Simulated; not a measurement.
# F2Al2Sb10, a composed functional: a self-consistent calculation at fixed positions

Program: an electronic-structure code (development build), plane waves with its own PAW datasets. The cell is a known structure type with other elements put in, at an estimated volume. It was generated, and needn't be a real material.

## Input

Lengths are in Å, energies in eV and positions fractional. Keys for the starting density, mixing and convergence are left out.

```yaml
crystal:
  lattice:
    - [4.516303, 0.0, 0.0]
    - [2.258152, -6.209177, 0.0]
    - [0.0, 0.0, -12.018859]
  atoms:
    - { symbol: F, position: [0.5, 0.0, 0.0] }
    - { symbol: F, position: [0.5, 0.0, 0.5] }
    - { symbol: Al, position: [0.2059, 0.5882, 0.75] }
    - { symbol: Al, position: [0.7941, 0.4118, 0.25] }
    - { symbol: Sb, position: [0.3296, 0.3408, 0.8824] }
    - { symbol: Sb, position: [0.6704, 0.6592, 0.3824] }
    - { symbol: Sb, position: [0.6704, 0.6592, 0.1176] }
    - { symbol: Sb, position: [0.3296, 0.3408, 0.6176] }
    - { symbol: Sb, position: [0.0731, 0.8538, 0.8844] }
    - { symbol: Sb, position: [0.9269, 0.1462, 0.3844] }
    - { symbol: Sb, position: [0.9269, 0.1462, 0.1156] }
    - { symbol: Sb, position: [0.0731, 0.8538, 0.6156] }
    - { symbol: Sb, position: [0.6923, 0.6154, 0.75] }
    - { symbol: Sb, position: [0.3077, 0.3846, 0.25] }
kpoints:
  mp_grid: { grid: [4, 3, 2], shift: [0.0, 0.0, 0.5] }
magnetization:
  spin_polarized: false
scf:
  occupations: { method: fermi_dirac }
  lower_state_search: "off"
hamiltonian:
  pseudopotentials: { kind: paw }
  xc: { exchange: r2scan, correlation: pbe }
basis:
  ecutwfc: 500
```

## Result

- Free energy: -67665.4461 eV per cell, -4833.2462 eV per atom (its zero depends on the PAW datasets)
- Energy extrapolated to zero smearing: -67665.3385 eV per cell
- Valence electrons: 170
- k-points at the start of the run: 7
- Spin: not polarised

Electrons near each atom are the smooth valence density's integral over a sphere (radii in Å: F 0.96, Al 1.40, Sb 1.40). The spheres may overlap, only waves up to 11 Å⁻¹ are summed, and the values aren't ionic charges.

| Atom | Electrons |
|---|---|
| F 1 | 6.70 |
| F 2 | 6.70 |
| Al 3 | 4.16 |
| Al 4 | 4.16 |
| Sb 5 | 13.13 |
| Sb 6 | 13.13 |
| Sb 7 | 13.13 |
| Sb 8 | 13.13 |
| Sb 9 | 13.08 |
| Sb 10 | 13.08 |
| Sb 11 | 13.08 |
| Sb 12 | 13.08 |
| Sb 13 | 13.42 |
| Sb 14 | 13.42 |

Long-wave Fourier components of the smooth valence density, as its integral over the cell times exp(-iG·r), in electrons:

| h k l | d, Å | Re | Im |
|---|---|---|---|
| 0 1 0 | 6.209 | -6.27 | 0.00 |
| 0 0 2 | 6.009 | -5.69 | 0.00 |
| 0 1 1 | 5.516 | -16.5 | 0.00 |
| 0 1 -1 | 5.516 | 16.5 | 0.00 |
| 0 1 2 | 4.318 | 32.8 | 0.00 |
| 0 1 -2 | 4.318 | 32.8 | 0.00 |
| 1 0 0 | 4.244 | -0.94 | 0.00 |
| 1 1 0 | 4.244 | -0.94 | 0.00 |
| 1 0 1 | 4.002 | 20.5 | 0.00 |
| 1 0 -1 | 4.002 | -20.5 | 0.00 |
| 1 1 1 | 4.002 | -20.5 | 0.00 |
| 1 1 -1 | 4.002 | 20.5 | 0.00 |
| 1 0 2 | 3.467 | -2.88 | 0.00 |
| 1 0 -2 | 3.467 | -2.88 | 0.00 |

This state isn't known to be the ground state.
